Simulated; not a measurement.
# CaC2O6, PBE: a self-consistent calculation at fixed positions

Program: an electronic-structure code (development build), plane waves with its own PAW datasets. The cell is a crystal's, with a point defect. It was generated, and needn't be a real material.

## Input

Lengths are in Å, energies in eV and positions fractional. Keys for the starting density, mixing and convergence are left out.

```yaml
crystal:
  lattice:
    - [4.808945, -0.00169, 0.001668]
    - [-2.405936, 4.1809, -0.009219]
    - [-2.403062, 1.383175, 5.497439]
  atoms:
    - { symbol: Ca, position: [0.000363, 0.997065, 0.001359] }
    - { symbol: C, position: [0.250362, 0.751933, 0.749394] }
    - { symbol: C, position: [0.752224, 0.24946, 0.252844] }
    - { symbol: O, position: [0.508553, 0.743954, 0.751671] }
    - { symbol: O, position: [0.245083, 0.99762, 0.749421] }
    - { symbol: O, position: [0.990633, 0.489578, 0.74797] }
    - { symbol: O, position: [0.49468, 0.254801, 0.249997] }
    - { symbol: O, position: [0.753669, 0.990537, 0.249297] }
    - { symbol: O, position: [0.00358, 0.507769, 0.247936] }
kpoints:
  mp_grid: { grid: [5, 5, 3], shift: [0.0, 0.5, 0.0] }
magnetization:
  spin_polarized: false
scf:
  occupations: { method: fermi_dirac, width: 0.0169 }
  lower_state_search: "off"
hamiltonian:
  pseudopotentials: { kind: paw }
  xc: pbe
basis:
  ecutwfc: 420
```

## Result

- Free energy: -5720.9316 eV per cell, -635.6591 eV per atom (its zero depends on the PAW datasets)
- Energy extrapolated to zero smearing: -5720.9257 eV per cell
- Valence electrons: 54
- k-points at the start of the run: 38
- Spin: not polarised

Electrons near each atom are the smooth valence density's integral over a sphere (radii in Å: Ca 1.40, C 1.06, O 0.95). The spheres may overlap, only waves up to 11 Å⁻¹ are summed, and the values aren't ionic charges.

| Atom | Electrons |
|---|---|
| Ca 1 | 8.68 |
| C 2 | 6.61 |
| C 3 | 6.50 |
| O 4 | 5.91 |
| O 5 | 6.01 |
| O 6 | 5.90 |
| O 7 | 5.93 |
| O 8 | 5.91 |
| O 9 | 5.96 |

Long-wave Fourier components of the smooth valence density, as its integral over the cell times exp(-iG·r), in electrons:

| h k l | d, Å | Re | Im |
|---|---|---|---|
| 0 0 1 | 5.501 | 7.86 | -0.07 |
| 0 1 0 | 4.056 | 6.55 | 0.43 |
| 1 -1 -1 | 4.040 | 6.97 | 0.21 |
| 1 0 0 | 4.039 | 7.13 | 0.28 |
| 1 -1 0 | 3.725 | -6.88 | -0.24 |
| 0 1 1 | 3.723 | -7.35 | 0.15 |
| 1 0 -1 | 3.722 | -7.36 | 0.05 |
| 0 1 -1 | 2.942 | 17.6 | 0.21 |
| 1 0 1 | 2.930 | 17.4 | -0.06 |
| 1 -1 -2 | 2.929 | 17.2 | -0.09 |
| 0 0 2 | 2.751 | -23.4 | -0.23 |
| 1 -1 1 | 2.591 | 4.86 | -0.22 |
| 1 0 -2 | 2.589 | 4.69 | 0.16 |
| 0 1 2 | 2.585 | 5.05 | -0.09 |

This state isn't known to be the ground state.
